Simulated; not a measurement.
# MgN2Au2, a composed functional: a self-consistent calculation at fixed positions

Program: an electronic-structure code (development build), plane waves with its own PAW datasets. The cell is a known structure type with other elements put in, then strained and with its atoms displaced. It was generated, and needn't be a real material.

## Input

Lengths are in Å, energies in eV and positions fractional. Keys for the starting density, mixing and convergence are left out.

```yaml
crystal:
  lattice:
    - [1.631551, 2.835113, -0.009368]
    - [-1.70139, 2.875434, -0.01987]
    - [0.018079, -0.029062, 5.669082]
  atoms:
    - { symbol: Mg, position: [0.99118, 0.994243, 0.989644] }
    - { symbol: "N", position: [0.33937, 0.301823, 0.297471] }
    - { symbol: "N", position: [0.639907, 0.68658, 0.731408] }
    - { symbol: Au, position: [0.345609, 0.367853, 0.653125] }
    - { symbol: Au, position: [0.680258, 0.691148, 0.395354] }
kpoints:
  mp_grid: { grid: [6, 6, 3], shift: [0.0, 0.0, 0.5] }
magnetization:
  spin_polarized: false
scf:
  occupations: { method: fermi_dirac }
  lower_state_search: "off"
hamiltonian:
  pseudopotentials: { kind: paw }
  xc: { exchange: r2scan, correlation: pbe }
basis:
  ecutwfc: 500
```

## Result

- Free energy: -29006.6775 eV per cell, -5801.3355 eV per atom (its zero depends on the PAW datasets)
- Energy extrapolated to zero smearing: -29006.6218 eV per cell
- Valence electrons: 58
- k-points at the start of the run: 56
- Spin: not polarised

Electrons near each atom are the smooth valence density's integral over a sphere (radii in Å: Mg 1.40, N 1.02, Au 1.40). The spheres may overlap, only waves up to 11 Å⁻¹ are summed, and the values aren't ionic charges.

| Atom | Electrons |
|---|---|
| Mg 1 | 9.06 |
| N 2 | 5.24 |
| N 3 | 5.46 |
| Au 4 | 19.42 |
| Au 5 | 19.33 |

Long-wave Fourier components of the smooth valence density, as its integral over the cell times exp(-iG·r), in electrons:

| h k l | d, Å | Re | Im |
|---|---|---|---|
| 0 0 1 | 5.669 | -15.3 | 4.15 |
| 0 1 0 | 2.909 | -7.21 | 2.41 |
| 1 1 0 | 2.854 | -6.98 | 3.19 |
| 1 0 0 | 2.848 | -8.02 | 1.04 |
| 0 0 2 | 2.834 | -0.18 | 2.39 |
| 0 1 -1 | 2.599 | 7.31 | 0.66 |
| 0 1 1 | 2.577 | 20.1 | -5.63 |
| 1 1 -1 | 2.560 | 21.6 | -2.84 |
| 1 0 1 | 2.545 | 21.2 | -3.62 |
| 1 0 -1 | 2.545 | 6.07 | 0.30 |
| 1 1 1 | 2.539 | 6.13 | 3.49 |
| 0 1 -2 | 2.041 | 18.5 | 0.98 |
| 1 1 -2 | 2.022 | -3.20 | 0.32 |
| 0 1 2 | 2.019 | -1.95 | 6.17 |

This state isn't known to be the ground state.
